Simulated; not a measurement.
# Cr6Os2, PBE: a self-consistent calculation at fixed positions

Program: an electronic-structure code (development build), plane waves with its own PAW datasets. The cell is a slab in vacuum. It was generated, and needn't be a real material.

## Input

Lengths are in Å, energies in eV and positions fractional. Keys for the starting density, mixing and convergence are left out.

```yaml
crystal:
  lattice:
    - [6.854146, 0.0, 0.0]
    - [-0.132264, 4.842312, 0.0]
    - [0.0, 0.0, 12.549996]
  atoms:
    - { symbol: Cr, position: [0.419226, 0.233088, 0.026517] }
    - { symbol: Cr, position: [0.803841, 0.468935, 0.11202] }
    - { symbol: Cr, position: [0.418078, 0.720141, 0.034039] }
    - { symbol: Cr, position: [0.522342, 0.486499, 0.229277] }
    - { symbol: Cr, position: [0.293537, 0.009196, 0.245718] }
    - { symbol: Cr, position: [0.058329, 0.010919, 0.105038] }
    - { symbol: Os, position: [0.683237, 0.930105, 0.178885] }
    - { symbol: Os, position: [0.191021, 0.494952, 0.172536] }
kpoints:
  mp_grid: { grid: [3, 4, 1], shift: [0.0, 0.5, 0.0] }
magnetization:
  spin_polarized: false
scf:
  occupations: { method: fermi_dirac }
  lower_state_search: "off"
hamiltonian:
  pseudopotentials: { kind: paw }
  xc: pbe
basis:
  ecutwfc: 420
```

## Result

- Free energy: -43019.1261 eV per cell, -5377.3908 eV per atom (its zero depends on the PAW datasets)
- Energy extrapolated to zero smearing: -43018.7739 eV per cell
- Valence electrons: 116
- k-points at the start of the run: 6
- Spin: not polarised

Electrons near each atom are the smooth valence density's integral over a sphere (radii in Å: Cr 1.40, Os 1.40). The spheres may overlap, only waves up to 11 Å⁻¹ are summed, and the values aren't ionic charges.

| Atom | Electrons |
|---|---|
| Cr 1 | 13.15 |
| Cr 2 | 13.15 |
| Cr 3 | 13.27 |
| Cr 4 | 13.45 |
| Cr 5 | 13.14 |
| Cr 6 | 13.17 |
| Os 7 | 14.57 |
| Os 8 | 14.76 |

Long-wave Fourier components of the smooth valence density, as its integral over the cell times exp(-iG·r), in electrons:

| h k l | d, Å | Re | Im |
|---|---|---|---|
| 0 0 1 | 12.550 | 63.9 | -77.0 |
| 1 0 0 | 6.852 | -22.8 | -15.7 |
| 0 0 2 | 6.275 | -12.8 | -60.4 |
| 1 0 1 | 6.014 | -18.5 | 3.29 |
| 1 0 -1 | 6.014 | -3.14 | -17.8 |
| 0 1 0 | 4.842 | -2.04 | 0.15 |
| 1 0 2 | 4.628 | 0.80 | -3.96 |
| 1 0 -2 | 4.628 | -2.07 | 2.32 |
| 0 1 1 | 4.518 | -1.21 | 0.66 |
| 0 1 -1 | 4.518 | -3.85 | -1.87 |
| 0 0 3 | 4.183 | -20.3 | -6.57 |
| 1 -1 0 | 4.006 | 10.4 | -2.98 |
| 1 1 0 | 3.905 | 3.27 | -7.66 |
| 0 1 2 | 3.834 | 0.97 | 1.61 |

This state isn't known to be the ground state.
